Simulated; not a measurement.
# Ho2Ni4, PBE: a self-consistent calculation at fixed positions

Program: an electronic-structure code (development build), plane waves with its own PAW datasets. The cell matches entry 1522472 of the Crystallography Open Database, at 0.977 times its volume per atom.

## Input

Lengths are in Å, energies in eV and positions fractional. Keys for the starting density, mixing and convergence are left out.

```yaml
crystal:
  lattice:
    - [0.0, 3.54584457, 3.54584457]
    - [3.54584457, 0.0, 3.54584457]
    - [3.54584457, 3.54584457, 0.0]
  atoms:
    - { symbol: Ho, position: [0.0, 0.0, 0.0], spin: 4.0 }
    - { symbol: Ho, position: [0.25, 0.25, 0.25], spin: 4.0 }
    - { symbol: Ni, position: [0.625, 0.625, 0.625], spin: 2.0 }
    - { symbol: Ni, position: [0.125, 0.625, 0.625], spin: 2.0 }
    - { symbol: Ni, position: [0.625, 0.625, 0.125], spin: 2.0 }
    - { symbol: Ni, position: [0.625, 0.125, 0.625], spin: 2.0 }
kpoints:
  mp_grid: { grid: [5, 5, 5], shift: [0.0, 0.0, 0.0] }
magnetization:
  spin_polarized: true
scf:
  occupations: { method: fermi_dirac, width: 0.1246 }
hamiltonian:
  pseudopotentials: { kind: paw }
  xc: pbe
basis:
  ecutwfc: 420
```

## Result

- Free energy: -45999.9817 eV per cell, -7666.6636 eV per atom (its zero depends on the PAW datasets)
- Energy extrapolated to zero smearing: -45999.7630 eV per cell
- Valence electrons: 114
- k-points at the start of the run: 63 (the crystal's symmetry wasn't imposed)
- Spin: collinear
- Total spin moment of the cell: about 7.5 μB

Electrons near each atom are the smooth valence density's integral over a sphere (radii in Å: Ho 1.40, Ni 1.38). The spheres may overlap, only waves up to 11 Å⁻¹ are summed, and the values aren't ionic charges. The spin moments are the program's own, from other spheres that don't overlap.

| Atom | Electrons | Spin moment, μB |
|---|---|---|
| Ho 1 | 18.97 | 3.64 |
| Ho 2 | 18.97 | 3.63 |
| Ni 3 | 17.81 | 0.05 |
| Ni 4 | 17.80 | 0.04 |
| Ni 5 | 17.80 | 0.04 |
| Ni 6 | 17.80 | 0.04 |

Long-wave Fourier components of the smooth valence density, as its integral over the cell times exp(-iG·r), in electrons:

| h k l | d, Å | Re | Im |
|---|---|---|---|
| 0 0 1 | 4.094 | -5.63 | 5.63 |
| 0 1 0 | 4.094 | -5.63 | 5.63 |
| 1 0 0 | 4.094 | -5.63 | 5.63 |
| 1 1 1 | 4.094 | -5.63 | -5.63 |
| 0 1 -1 | 2.507 | 23.4 | 0.00 |
| 1 0 -1 | 2.507 | 23.4 | 0.00 |
| 1 1 2 | 2.507 | 23.4 | 0.00 |
| 1 2 1 | 2.507 | 23.4 | 0.00 |
| 1 -1 0 | 2.507 | 23.4 | 0.00 |
| 2 1 1 | 2.507 | 23.4 | 0.00 |
| 0 1 2 | 2.138 | 25.7 | 25.7 |
| 0 2 1 | 2.138 | 25.7 | 25.7 |
| 1 0 2 | 2.138 | 25.7 | 25.7 |
| 1 1 -1 | 2.138 | 25.7 | -25.7 |

This state isn't known to be the ground state. An open f shell has many self-consistent states, and a run often ends in a higher one.
